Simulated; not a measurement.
# Si4CaBaN8, PBE: a self-consistent calculation at fixed positions

Program: an electronic-structure code (development build), plane waves with its own PAW datasets. The cell is a known structure type with other elements put in, then strained and with its atoms displaced. It was generated, and needn't be a real material.

## Input

Lengths are in Å, energies in eV and positions fractional. Keys for the starting density, mixing and convergence are left out.

```yaml
crystal:
  lattice:
    - [0.03166, 0.016394, 5.233651]
    - [4.169912, -4.648696, 2.627516]
    - [4.148679, 4.658042, -2.576886]
  atoms:
    - { symbol: Si, position: [0.643117, 0.131731, 0.491259] }
    - { symbol: Si, position: [0.312644, 0.886455, 0.5662] }
    - { symbol: Si, position: [0.607612, 0.542792, 0.865583] }
    - { symbol: Si, position: [0.295057, 0.440976, 0.140684] }
    - { symbol: Ca, position: [0.941841, 0.499966, 0.512314] }
    - { symbol: Ba, position: [0.973195, 0.036553, 0.98583] }
    - { symbol: "N", position: [0.256615, 0.128608, 0.459618] }
    - { symbol: "N", position: [0.993633, 0.858565, 0.563126] }
    - { symbol: "N", position: [0.263161, 0.560292, 0.895497] }
    - { symbol: "N", position: [0.915017, 0.453442, 0.136562] }
    - { symbol: "N", position: [0.418488, 0.689275, 0.336588] }
    - { symbol: "N", position: [0.759294, 0.314486, 0.654725] }
    - { symbol: "N", position: [0.583209, 0.193754, 0.185803] }
    - { symbol: "N", position: [0.566361, 0.813008, 0.789618] }
kpoints:
  mp_grid: { grid: [4, 3, 3], shift: [0.5, 0.0, 0.0] }
magnetization:
  spin_polarized: false
scf:
  occupations: { method: fermi_dirac }
  lower_state_search: "off"
hamiltonian:
  pseudopotentials: { kind: paw }
  xc: pbe
basis:
  ecutwfc: 420
```

## Result

- Free energy: -13384.9920 eV per cell, -956.0709 eV per atom (its zero depends on the PAW datasets)
- Energy extrapolated to zero smearing: -13384.8013 eV per cell
- Valence electrons: 76
- k-points at the start of the run: 18
- Spin: not polarised

Electrons near each atom are the smooth valence density's integral over a sphere (radii in Å: Si 1.40, Ca 1.40, Ba 1.40, N 1.02). The spheres may overlap, only waves up to 11 Å⁻¹ are summed, and the values aren't ionic charges.

| Atom | Electrons |
|---|---|
| Si 1 | 4.55 |
| Si 2 | 5.48 |
| Si 3 | 4.04 |
| Si 4 | 4.19 |
| Ca 5 | 8.57 |
| Ba 6 | 7.41 |
| N 7 | 4.81 |
| N 8 | 4.83 |
| N 9 | 4.80 |
| N 10 | 4.76 |
| N 11 | 4.66 |
| N 12 | 5.07 |
| N 13 | 4.79 |
| N 14 | 4.98 |

Long-wave Fourier components of the smooth valence density, as its integral over the cell times exp(-iG·r), in electrons:

| h k l | d, Å | Re | Im |
|---|---|---|---|
| 0 0 1 | 6.213 | -6.78 | 2.29 |
| 0 1 0 | 6.200 | -5.17 | -1.62 |
| 0 1 -1 | 4.662 | 5.75 | -3.00 |
| 1 0 0 | 4.576 | 4.88 | 2.64 |
| 1 1 -1 | 4.551 | 5.26 | 3.12 |
| 1 1 0 | 4.454 | 4.10 | -4.61 |
| 1 0 -1 | 4.405 | 0.94 | -1.69 |
| 0 1 1 | 4.159 | -6.86 | 0.49 |
| 1 0 1 | 3.231 | -6.14 | 1.65 |
| 1 2 -1 | 3.210 | -7.89 | -0.55 |
| 1 -1 0 | 3.208 | -8.79 | 0.21 |
| 1 1 -2 | 3.195 | -4.44 | -0.40 |
| 0 0 2 | 3.107 | 8.17 | -2.98 |
| 0 2 0 | 3.100 | 4.97 | -1.48 |

This state isn't known to be the ground state.
